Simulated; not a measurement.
# Pd2La2Ca4, r2SCAN: a self-consistent calculation at fixed positions

Program: an electronic-structure code (development build), plane waves with its own PAW datasets. The cell is a known structure type with other elements put in, at an estimated volume. It was generated, and needn't be a real material.

## Input

Lengths are in Å, energies in eV and positions fractional. Keys for the starting density, mixing and convergence are left out.

```yaml
crystal:
  lattice:
    - [4.71425446, 0.0, 0.0]
    - [2.35712774, -5.45993224, 0.0]
    - [0.0, 0.0, -7.58688205]
  atoms:
    - { symbol: Pd, position: [0.70764, 0.58472, 0.75] }
    - { symbol: Pd, position: [0.29236, 0.41528, 0.25] }
    - { symbol: La, position: [0.42454, 0.15092, 0.75] }
    - { symbol: La, position: [0.57546, 0.84908, 0.25] }
    - { symbol: Ca, position: [0.13949, 0.72102, 0.94872] }
    - { symbol: Ca, position: [0.86051, 0.27898, 0.44872] }
    - { symbol: Ca, position: [0.86051, 0.27898, 0.05128] }
    - { symbol: Ca, position: [0.13949, 0.72102, 0.55128] }
kpoints:
  mp_grid: { grid: [4, 4, 3], shift: [0.0, 0.5, 0.0] }
magnetization:
  spin_polarized: false
scf:
  occupations: { method: fermi_dirac }
  lower_state_search: "off"
hamiltonian:
  pseudopotentials: { kind: paw }
  xc: r2scan
basis:
  ecutwfc: 500
```

## Result

- Free energy: -33788.0605 eV per cell, -4223.5076 eV per atom (its zero depends on the PAW datasets)
- Energy extrapolated to zero smearing: -33787.9439 eV per cell
- Valence electrons: 98
- k-points at the start of the run: 12
- Spin: not polarised

Electrons near each atom are the smooth valence density's integral over a sphere (radii in Å: Pd 1.40, La 1.40, Ca 1.40). The spheres may overlap, only waves up to 11 Å⁻¹ are summed, and the values aren't ionic charges.

| Atom | Electrons |
|---|---|
| Pd 1 | 17.43 |
| Pd 2 | 17.43 |
| La 3 | 8.29 |
| La 4 | 8.29 |
| Ca 5 | 8.67 |
| Ca 6 | 8.67 |
| Ca 7 | 8.67 |
| Ca 8 | 8.67 |

Long-wave Fourier components of the smooth valence density, as its integral over the cell times exp(-iG·r), in electrons:

| h k l | d, Å | Re | Im |
|---|---|---|---|
| 0 1 0 | 5.460 | -23.8 | 0.00 |
| 0 1 1 | 4.432 | -13.3 | 0.00 |
| 0 1 -1 | 4.432 | 13.3 | 0.00 |
| 1 1 0 | 4.328 | -0.67 | 0.00 |
| 1 0 0 | 4.328 | -0.67 | 0.00 |
| 0 0 2 | 3.793 | -17.3 | 0.00 |
| 1 1 1 | 3.759 | 14.9 | 0.00 |
| 1 1 -1 | 3.759 | -14.9 | 0.00 |
| 1 0 1 | 3.759 | -14.9 | 0.00 |
| 1 0 -1 | 3.759 | 14.9 | 0.00 |
| 0 1 2 | 3.115 | 12.5 | 0.00 |
| 0 1 -2 | 3.115 | 12.5 | 0.00 |
| 1 2 0 | 2.881 | -3.83 | 0.00 |
| 1 -1 0 | 2.881 | -3.83 | 0.00 |

This state isn't known to be the ground state.
